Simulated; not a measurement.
# Cu2Si2Sr, PBE: a self-consistent calculation at fixed positions

Program: an electronic-structure code (development build), plane waves with its own PAW datasets. The cell is a known structure type with other elements put in, then strained and with its atoms displaced. It was generated, and needn't be a real material.

## Input

Lengths are in Å, energies in eV and positions fractional. Keys for the starting density, mixing and convergence are left out.

```yaml
crystal:
  lattice:
    - [0.045293, 4.197988, 0.003876]
    - [4.152309, 0.045293, 0.008813]
    - [2.08831, 2.117027, -4.975954]
  atoms:
    - { symbol: Cu, position: [0.723789, 0.20381, 0.556019] }
    - { symbol: Cu, position: [0.250834, 0.770396, 0.496853] }
    - { symbol: Si, position: [0.392931, 0.379378, 0.240946] }
    - { symbol: Si, position: [0.552486, 0.662444, 0.754943] }
    - { symbol: Sr, position: [0.99535, 0.949643, 0.017708] }
kpoints:
  mp_grid: { grid: [5, 5, 4], shift: [0.0, 0.5, 0.0] }
magnetization:
  spin_polarized: false
scf:
  occupations: { method: fermi_dirac }
  lower_state_search: "off"
hamiltonian:
  pseudopotentials: { kind: paw }
  xc: pbe
basis:
  ecutwfc: 420
```

## Result

- Free energy: -18067.0872 eV per cell, -3613.4174 eV per atom (its zero depends on the PAW datasets)
- Energy extrapolated to zero smearing: -18067.0648 eV per cell
- Valence electrons: 56
- k-points at the start of the run: 51
- Spin: not polarised

Electrons near each atom are the smooth valence density's integral over a sphere (radii in Å: Cu 1.40, Si 1.40, Sr 1.40). The spheres may overlap, only waves up to 11 Å⁻¹ are summed, and the values aren't ionic charges.

| Atom | Electrons |
|---|---|
| Cu 1 | 18.75 |
| Cu 2 | 18.75 |
| Si 3 | 3.42 |
| Si 4 | 3.75 |
| Sr 5 | 8.20 |

Long-wave Fourier components of the smooth valence density, as its integral over the cell times exp(-iG·r), in electrons:

| h k l | d, Å | Re | Im |
|---|---|---|---|
| 0 0 1 | 4.982 | -25.7 | 4.76 |
| 1 0 0 | 3.871 | 0.03 | -0.62 |
| 1 0 1 | 3.866 | 0.87 | -0.59 |
| 0 1 0 | 3.838 | 10.0 | 2.74 |
| 0 1 1 | 3.826 | 2.13 | 1.65 |
| 1 1 1 | 2.984 | -22.3 | 1.32 |
| 1 -1 0 | 2.920 | -22.5 | -0.60 |
| 1 0 -1 | 2.607 | 11.4 | 2.42 |
| 1 0 2 | 2.602 | 12.2 | -2.43 |
| 0 1 -1 | 2.599 | -5.71 | -1.14 |
| 0 1 2 | 2.588 | 0.21 | 1.34 |
| 1 1 0 | 2.565 | 29.1 | 5.38 |
| 1 1 2 | 2.555 | 29.9 | -4.12 |
| 1 -1 1 | 2.521 | 27.9 | -5.78 |

This state isn't known to be the ground state.
